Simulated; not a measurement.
# Be2CeSi2, PBE: a self-consistent calculation at fixed positions

Program: an electronic-structure code (development build), plane waves with its own PAW datasets. The cell is a known structure type with other elements put in, then strained and with its atoms displaced. It was generated, and needn't be a real material.

## Input

Lengths are in Å, energies in eV and positions fractional. Keys for the starting density, mixing and convergence are left out.

```yaml
crystal:
  lattice:
    - [0.010196, 4.064718, 0.06487]
    - [4.008466, 0.010196, 0.020141]
    - [1.985427, 1.960468, -4.743174]
  atoms:
    - { symbol: Be, position: [0.784117, 0.310405, 0.501716] }
    - { symbol: Be, position: [0.235206, 0.752396, 0.471837] }
    - { symbol: Ce, position: [0.058618, 0.960642, 0.982223] }
    - { symbol: Si, position: [0.417445, 0.418749, 0.240644] }
    - { symbol: Si, position: [0.602207, 0.607686, 0.770554] }
kpoints:
  mp_grid: { grid: [5, 5, 4], shift: [0.5, 0.0, 0.0] }
magnetization:
  spin_polarized: false
scf:
  occupations: { method: gaussian, width: 0.1883 }
  lower_state_search: "off"
hamiltonian:
  pseudopotentials: { kind: paw }
  xc: pbe
basis:
  ecutwfc: 420
```

## Result

- Free energy: -8033.7191 eV per cell, -1606.7438 eV per atom (its zero depends on the PAW datasets)
- Energy extrapolated to zero smearing: -8033.6736 eV per cell
- Valence electrons: 24
- k-points at the start of the run: 51
- Spin: not polarised

Electrons near each atom are the smooth valence density's integral over a sphere (radii in Å: Be 1.31, Ce 1.40, Si 1.40). The spheres may overlap, only waves up to 11 Å⁻¹ are summed, and the values aren't ionic charges.

| Atom | Electrons |
|---|---|
| Be 1 | 2.00 |
| Be 2 | 2.00 |
| Ce 3 | 9.47 |
| Si 4 | 3.69 |
| Si 5 | 3.65 |

Long-wave Fourier components of the smooth valence density, as its integral over the cell times exp(-iG·r), in electrons:

| h k l | d, Å | Re | Im |
|---|---|---|---|
| 0 0 1 | 4.784 | 5.95 | 0.67 |
| 1 0 0 | 3.784 | 3.14 | -2.16 |
| 0 1 0 | 3.710 | 2.72 | 1.90 |
| 1 0 1 | 3.697 | 3.33 | -1.42 |
| 0 1 1 | 3.684 | 4.10 | 2.43 |
| 1 1 1 | 2.860 | 5.00 | -0.20 |
| 1 -1 0 | 2.847 | 4.11 | -2.52 |
| 1 0 -1 | 2.549 | 3.43 | -1.52 |
| 0 1 -1 | 2.508 | 3.68 | 0.38 |
| 1 1 0 | 2.488 | 4.03 | -0.58 |
| 0 1 2 | 2.484 | 3.22 | 1.28 |
| 1 0 2 | 2.471 | 3.96 | -0.52 |
| 1 -1 -1 | 2.463 | 2.88 | -1.90 |
| 1 -1 1 | 2.430 | 3.13 | -1.22 |

This state isn't known to be the ground state.
